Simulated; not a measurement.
# Mn4P4, r2SCAN with spin-orbit coupling: a self-consistent calculation at fixed positions

Program: an electronic-structure code (development build), plane waves with its own PAW datasets. The cell is strained, with displaced atoms. It was generated, and needn't be a real material. It carries a charge of -1 e.

## Input

Lengths are in Å, energies in eV and positions fractional. Keys for the starting density, mixing and convergence are left out.

```yaml
crystal:
  lattice:
    - [5.950532, 0.06279, -0.246715]
    - [0.055827, 5.46982, -0.011036]
    - [-0.132324, -0.006657, 3.2539]
  atoms:
    - { symbol: Mn, position: [0.225878, 0.010188, 0.239886], spin: 4.5, spin_axis: [-0.04063, -0.00204, 0.99917] }
    - { symbol: Mn, position: [0.798693, 0.012705, 0.737236], spin: -4.5, spin_axis: [-0.04063, -0.00204, 0.99917] }
    - { symbol: Mn, position: [0.690083, 0.50649, 0.788554], spin: 4.5, spin_axis: [-0.04063, -0.00204, 0.99917] }
    - { symbol: Mn, position: [0.299353, 0.484881, 0.28286], spin: -4.5, spin_axis: [-0.04063, -0.00204, 0.99917] }
    - { symbol: P, position: [0.557543, 0.207689, 0.266495] }
    - { symbol: P, position: [0.427258, 0.809535, 0.739705] }
    - { symbol: P, position: [0.092242, 0.305942, 0.75402] }
    - { symbol: P, position: [0.941315, 0.687575, 0.208735] }
kpoints:
  mp_grid: { grid: [3, 4, 6], shift: [0.0, 0.0, 0.5] }
magnetization:
  noncollinear: true
  spin_orbit: true
scf:
  occupations: { method: fermi_dirac, width: 0.0285 }
hamiltonian:
  pseudopotentials: { kind: paw_fr }
  xc: r2scan
total_charge: -1
basis:
  ecutwfc: 500
```

## Result

- Free energy: -18635.7682 eV per cell, -2329.4710 eV per atom (its zero depends on the PAW datasets)
- Energy extrapolated to zero smearing: -18635.7605 eV per cell
- Valence electrons: 81
- k-points at the start of the run: 72
- Spin: spinor wavefunctions
- Total spin moment of the cell: about (0.0, 0.0, 0.8) μB

Electrons near each atom are the smooth valence density's integral over a sphere (radii in Å: Mn 1.40, P 1.39). The spheres may overlap, only waves up to 11 Å⁻¹ are summed, and the values aren't ionic charges. The spin moments are the program's own, under a smooth weight round each atom that overlaps its neighbours', so an atom can show some of a neighbour's spin and they needn't add up to the total.

| Atom | Electrons | Spin moment (x, y, z), μB |
|---|---|---|
| Mn 1 | 15.21 | -0.09, -0.01, 2.33 |
| Mn 2 | 14.82 | 0.11, 0.01, -2.74 |
| Mn 3 | 15.01 | -0.11, 0.00, 2.60 |
| Mn 4 | 15.39 | 0.06, 0.00, -1.41 |
| P 5 | 5.29 | 0.00, 0.00, -0.03 |
| P 6 | 5.12 | 0.00, 0.00, 0.04 |
| P 7 | 5.10 | 0.00, 0.00, -0.02 |
| P 8 | 4.98 | 0.00, 0.00, 0.04 |

Long-wave Fourier components of the smooth valence density, as the integral over the cell of the density times exp(-iG·r), in electrons:

| h k l | d, Å | Re | Im |
|---|---|---|---|
| 1 0 0 | 5.935 | -3.26 | -1.89 |
| 0 1 0 | 5.469 | -0.42 | -2.82 |
| 1 1 0 | 4.064 | 8.38 | -0.03 |
| 1 -1 0 | 3.981 | 11.7 | -0.42 |
| 0 0 1 | 3.246 | 0.43 | -0.09 |
| 2 0 0 | 2.967 | -30.1 | 1.63 |
| 1 0 -1 | 2.951 | 36.5 | 2.12 |
| 0 1 -1 | 2.795 | 0.53 | 0.48 |
| 0 1 1 | 2.788 | -2.07 | 0.95 |
| 1 0 1 | 2.754 | -34.6 | 3.79 |
| 0 2 0 | 2.735 | 34.4 | -1.58 |
| 2 1 0 | 2.631 | -4.78 | 5.72 |
| 1 1 -1 | 2.611 | -3.95 | -8.90 |
| 2 -1 0 | 2.586 | 0.27 | 1.96 |

This state isn't known to be the ground state.
